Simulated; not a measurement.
# PLiS4Zn, r2SCAN: a self-consistent calculation at fixed positions

Program: an electronic-structure code (development build), plane waves with its own PAW datasets. The cell is strained, with displaced atoms. It was generated, and needn't be a real material.

## Input

Lengths are in Å, energies in eV and positions fractional. Keys for the starting density, mixing and convergence are left out.

```yaml
crystal:
  lattice:
    - [0.028415, 5.873864, 0.027508]
    - [5.825505, 0.028415, 0.082499]
    - [2.862879, 2.929773, -4.549752]
  atoms:
    - { symbol: P, position: [0.768473, 0.259944, 0.496232] }
    - { symbol: Li, position: [0.499324, 0.495634, 0.003245] }
    - { symbol: S, position: [0.398327, 0.921066, 0.73763] }
    - { symbol: S, position: [0.093458, 0.158703, 0.253884] }
    - { symbol: S, position: [0.848745, 0.344572, 0.741103] }
    - { symbol: S, position: [0.648699, 0.593422, 0.267146] }
    - { symbol: Zn, position: [0.000749, 0.001383, 0.996982] }
kpoints:
  mp_grid: { grid: [4, 4, 4], shift: [0.5, 0.5, 0.5] }
magnetization:
  spin_polarized: false
scf:
  occupations: { method: fermi_dirac }
  lower_state_search: "off"
hamiltonian:
  pseudopotentials: { kind: paw }
  xc: r2scan
basis:
  ecutwfc: 500
```

## Result

- Free energy: -7918.3432 eV per cell, -1131.1919 eV per atom (its zero depends on the PAW datasets)
- Energy extrapolated to zero smearing: -7918.3432 eV per cell
- Valence electrons: 44
- k-points at the start of the run: 32
- Spin: not polarised

Electrons near each atom are the smooth valence density's integral over a sphere (radii in Å: P 1.39, Li 1.40, S 1.32, Zn 1.40). The spheres may overlap, only waves up to 11 Å⁻¹ are summed, and the values aren't ionic charges.

| Atom | Electrons |
|---|---|
| P 1 | 5.17 |
| Li 2 | 2.84 |
| S 3 | 5.31 |
| S 4 | 5.45 |
| S 5 | 5.51 |
| S 6 | 5.36 |
| Zn 7 | 11.29 |

Long-wave Fourier components of the smooth valence density, as the integral over the cell of the density times exp(-iG·r), in electrons:

| h k l | d, Å | Re | Im |
|---|---|---|---|
| 0 1 0 | 4.985 | 7.82 | -6.15 |
| 1 0 0 | 4.972 | 8.29 | 5.15 |
| 1 0 1 | 4.931 | 8.05 | -5.34 |
| 0 1 1 | 4.861 | 8.39 | 5.76 |
| 0 0 1 | 4.603 | 8.02 | 0.10 |
| 1 1 1 | 4.155 | 8.61 | 1.08 |
| 1 -1 0 | 4.116 | 8.61 | -0.10 |
| 1 1 0 | 3.126 | 12.1 | -11.2 |
| 1 -1 1 | 3.089 | 12.6 | -10.4 |
| 1 -1 -1 | 3.048 | 11.5 | 10.1 |
| 1 1 2 | 3.045 | 12.1 | 10.2 |
| 2 0 1 | 2.937 | 2.17 | -0.62 |
| 0 2 1 | 2.912 | 2.60 | 0.42 |
| 0 1 -1 | 2.747 | 6.25 | -0.56 |

This state isn't known to be the ground state.
